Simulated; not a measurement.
# Br2H2Cl2, PBE: a self-consistent calculation at fixed positions

Program: an electronic-structure code (development build), plane waves with its own PAW datasets. The cell is a known structure type with other elements put in, then strained and with its atoms displaced. It was generated, and needn't be a real material.

## Input

Lengths are in Å, energies in eV and positions fractional. Keys for the starting density, mixing and convergence are left out.

```yaml
crystal:
  lattice:
    - [4.158243, 0.013828, -0.089976]
    - [0.013828, 4.208188, -0.071466]
    - [-0.154191, -0.12247, 7.054012]
  atoms:
    - { symbol: Br, position: [0.974252, 0.501095, 0.163307] }
    - { symbol: Br, position: [0.471514, 0.993659, 0.859084] }
    - { symbol: H, position: [0.009437, 0.973541, 0.024422] }
    - { symbol: H, position: [0.455815, 0.547078, 0.046476] }
    - { symbol: Cl, position: [0.964648, 0.48049, 0.658412] }
    - { symbol: Cl, position: [0.421649, 0.990714, 0.32159] }
kpoints:
  mp_grid: { grid: [4, 4, 3], shift: [0.0, 0.5, 0.0] }
magnetization:
  spin_polarized: false
scf:
  occupations: { method: fermi_dirac }
  lower_state_search: "off"
hamiltonian:
  pseudopotentials: { kind: paw }
  xc: pbe
basis:
  ecutwfc: 420
```

## Result

- Free energy: -7752.6712 eV per cell, -1292.1119 eV per atom (its zero depends on the PAW datasets)
- Energy extrapolated to zero smearing: -7752.5436 eV per cell
- Valence electrons: 30
- k-points at the start of the run: 24
- Spin: not polarised

Electrons near each atom are the smooth valence density's integral over a sphere (radii in Å: Br 1.40, H 0.66, Cl 1.28). The spheres may overlap, only waves up to 11 Å⁻¹ are summed, and the values aren't ionic charges.

| Atom | Electrons |
|---|---|
| Br 1 | 5.77 |
| Br 2 | 5.75 |
| H 3 | 0.40 |
| H 4 | 0.40 |
| Cl 5 | 5.94 |
| Cl 6 | 5.98 |

Long-wave Fourier components of the smooth valence density, as its integral over the cell times exp(-iG·r), in electrons:

| h k l | d, Å | Re | Im |
|---|---|---|---|
| 0 0 1 | 7.046 | 2.33 | -1.20 |
| 0 1 0 | 4.206 | 0.06 | 0.23 |
| 1 0 0 | 4.155 | 0.49 | -1.54 |
| 0 1 -1 | 3.667 | 0.28 | 2.04 |
| 1 0 -1 | 3.649 | 0.66 | -1.12 |
| 0 1 1 | 3.559 | 1.53 | -0.93 |
| 0 0 2 | 3.523 | -5.47 | -0.71 |
| 1 0 1 | 3.513 | -2.62 | 1.25 |
| 1 1 0 | 2.964 | -10.4 | -3.89 |
| 1 -1 0 | 2.948 | -10.8 | -2.41 |
| 1 1 -1 | 2.788 | 1.36 | 0.82 |
| 0 1 -2 | 2.747 | 0.46 | -9.18 |
| 1 0 -2 | 2.747 | -2.41 | 9.14 |
| 1 -1 -1 | 2.726 | 1.87 | 0.49 |

This state isn't known to be the ground state.
